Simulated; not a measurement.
# Si4Os4B, r2SCAN +U: a self-consistent calculation at fixed positions

Program: an electronic-structure code (development build), plane waves with its own PAW datasets. The cell is a crystal's, with a point defect. It was generated, and needn't be a real material.

## Input

Lengths are in Å, energies in eV and positions fractional. Keys for the starting density, mixing and convergence are left out.

```yaml
crystal:
  lattice:
    - [4.842315, 0.062085, -0.052948]
    - [0.062085, 4.780153, -0.02766]
    - [-0.052948, -0.02766, 4.937699]
  atoms:
    - { symbol: Si, position: [0.851529, 0.822352, 0.849388] }
    - { symbol: Si, position: [0.660176, 0.135857, 0.347148] }
    - { symbol: Si, position: [0.337492, 0.644921, 0.143677] }
    - { symbol: Si, position: [0.163714, 0.318783, 0.654805] }
    - { symbol: Os, position: [0.151285, 0.157241, 0.138232] }
    - { symbol: Os, position: [0.3689, 0.862434, 0.651576] }
    - { symbol: Os, position: [0.633394, 0.355995, 0.860487] }
    - { symbol: Os, position: [0.848629, 0.626645, 0.37185] }
    - { symbol: B, position: [0.017491, 0.040667, 0.514273] }
kpoints:
  mp_grid: { grid: [4, 4, 4], shift: [0.5, 0.5, 0.5] }
magnetization:
  spin_polarized: false
scf:
  occupations: { method: gaussian, width: 0.0371 }
  lower_state_search: "off"
hamiltonian:
  pseudopotentials: { kind: paw }
  xc: r2scan
  hubbard:
    projectors: all-electron-ortho-atomic
    sites: [{ species: Os, l: d, u_eff: 1.11 }]
basis:
  ecutwfc: 500
```

## Result

- Free energy: -48295.9410 eV per cell, -5366.2157 eV per atom (its zero depends on the PAW datasets)
- Energy extrapolated to zero smearing: -48295.9392 eV per cell
- Valence electrons: 83
- k-points at the start of the run: 32
- Spin: not polarised

Electrons near each atom are the smooth valence density's integral over a sphere (radii in Å: Si 1.40, Os 1.40, B 1.15). The spheres may overlap, only waves up to 11 Å⁻¹ are summed, and the values aren't ionic charges.

| Atom | Electrons |
|---|---|
| Si 1 | 3.83 |
| Si 2 | 3.98 |
| Si 3 | 3.71 |
| Si 4 | 4.51 |
| Os 5 | 15.28 |
| Os 6 | 15.34 |
| Os 7 | 15.10 |
| Os 8 | 15.15 |
| B 9 | 4.01 |

Eigenvalues of the Hubbard occupation matrices (for one spin):

- Os 5 5d: 0.62 0.69 0.75 0.78 0.79
- Os 6 5d: 0.65 0.67 0.72 0.79 0.79
- Os 7 5d: 0.65 0.68 0.75 0.77 0.78
- Os 8 5d: 0.65 0.68 0.73 0.78 0.79

Long-wave Fourier components of the smooth valence density, as its integral over the cell times exp(-iG·r), in electrons:

| h k l | d, Å | Re | Im |
|---|---|---|---|
| 0 0 1 | 4.937 | -1.93 | 1.60 |
| 1 0 0 | 4.840 | -0.03 | -0.26 |
| 0 1 0 | 4.779 | 0.79 | -2.45 |
| 1 0 -1 | 3.494 | -2.44 | 15.6 |
| 0 1 -1 | 3.453 | -0.06 | -18.7 |
| 1 1 0 | 3.445 | -1.10 | -18.9 |
| 1 0 1 | 3.420 | -2.26 | -19.1 |
| 0 1 1 | 3.415 | -2.69 | -15.6 |
| 1 -1 0 | 3.358 | 2.09 | -16.6 |
| 1 1 -1 | 2.856 | 8.48 | -12.4 |
| 1 1 1 | 2.795 | 7.77 | 15.5 |
| 1 -1 -1 | 2.786 | 7.03 | 13.6 |
| 1 -1 1 | 2.767 | 8.07 | -13.1 |
| 0 0 2 | 2.468 | -4.68 | 0.05 |

This state isn't known to be the ground state.
